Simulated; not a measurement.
# Ag3F3Hg4Lu4, r2SCAN: a self-consistent calculation at fixed positions

Program: an electronic-structure code (development build), plane waves with its own PAW datasets. The cell is a stack of two films. It was generated, and needn't be a real material.

## Input

Lengths are in Å, energies in eV and positions fractional. Keys for the starting density, mixing and convergence are left out.

```yaml
crystal:
  lattice:
    - [3.516024, 0.024569, 0.024614]
    - [0.88623, 3.226933, -0.002354]
    - [0.164978, -0.060248, 22.790287]
  atoms:
    - { symbol: Ag, position: [0.156794, 0.060224, 0.081242] }
    - { symbol: Ag, position: [0.49084, 0.374803, 0.188302] }
    - { symbol: Ag, position: [0.815684, 0.717804, 0.296817] }
    - { symbol: F, position: [0.487193, 0.380061, 0.027163] }
    - { symbol: F, position: [0.820708, 0.715714, 0.135363] }
    - { symbol: F, position: [0.148985, 0.048331, 0.240743] }
    - { symbol: Hg, position: [0.370475, 0.046135, 0.367952] }
    - { symbol: Hg, position: [0.361735, 0.05382, 0.535903] }
    - { symbol: Hg, position: [0.368767, 0.051756, 0.705049] }
    - { symbol: Hg, position: [0.382603, 0.040794, 0.87172] }
    - { symbol: Lu, position: [0.868365, 0.562627, 0.452089] }
    - { symbol: Lu, position: [0.873809, 0.557216, 0.619391] }
    - { symbol: Lu, position: [0.868454, 0.540514, 0.786911] }
    - { symbol: Lu, position: [0.875414, 0.558913, 0.955916] }
kpoints:
  mp_grid: { grid: [5, 6, 1], shift: [0.0, 0.0, 0.5] }
magnetization:
  spin_polarized: false
scf:
  occupations: { method: fermi_dirac, width: 0.0182 }
  lower_state_search: "off"
hamiltonian:
  pseudopotentials: { kind: paw }
  xc: r2scan
basis:
  ecutwfc: 500
```

## Result

- Free energy: -139526.8331 eV per cell, -9966.2024 eV per atom (its zero depends on the PAW datasets)
- Energy extrapolated to zero smearing: -139526.8292 eV per cell
- Valence electrons: 258
- k-points at the start of the run: 16
- Spin: not polarised

Electrons near each atom are the smooth valence density's integral over a sphere (radii in Å: Ag 1.40, F 0.96, Hg 1.40, Lu 1.40). The spheres may overlap, only waves up to 11 Å⁻¹ are summed, and the values aren't ionic charges.

| Atom | Electrons |
|---|---|
| Ag 1 | 17.97 |
| Ag 2 | 17.98 |
| Ag 3 | 18.24 |
| F 4 | 6.73 |
| F 5 | 6.71 |
| F 6 | 6.72 |
| Hg 7 | 18.93 |
| Hg 8 | 18.89 |
| Hg 9 | 18.88 |
| Hg 10 | 18.89 |
| Lu 11 | 22.96 |
| Lu 12 | 22.96 |
| Lu 13 | 22.97 |
| Lu 14 | 22.85 |

Long-wave Fourier components of the smooth valence density, as its integral over the cell times exp(-iG·r), in electrons:

| h k l | d, Å | Re | Im |
|---|---|---|---|
| 0 0 1 | 22.788 | -6.79 | 5.51 |
| 0 0 2 | 11.394 | -1.02 | 4.56 |
| 0 0 3 | 7.596 | -1.64 | -0.30 |
| 0 0 4 | 5.697 | -2.95 | 2.58 |
| 0 0 5 | 4.558 | 3.06 | 4.59 |
| 0 0 6 | 3.798 | -5.15 | 18.9 |
| 1 0 0 | 3.384 | 12.3 | 13.5 |
| 1 0 1 | 3.354 | -4.61 | 4.02 |
| 1 0 -1 | 3.340 | 5.90 | -13.5 |
| 1 0 2 | 3.257 | 1.09 | 0.15 |
| 0 0 7 | 3.256 | -14.2 | -7.57 |
| 1 0 -2 | 3.230 | 22.6 | -2.17 |
| 0 1 0 | 3.221 | -16.0 | 6.91 |
| 0 1 -1 | 3.191 | -3.26 | 1.58 |

This state isn't known to be the ground state.
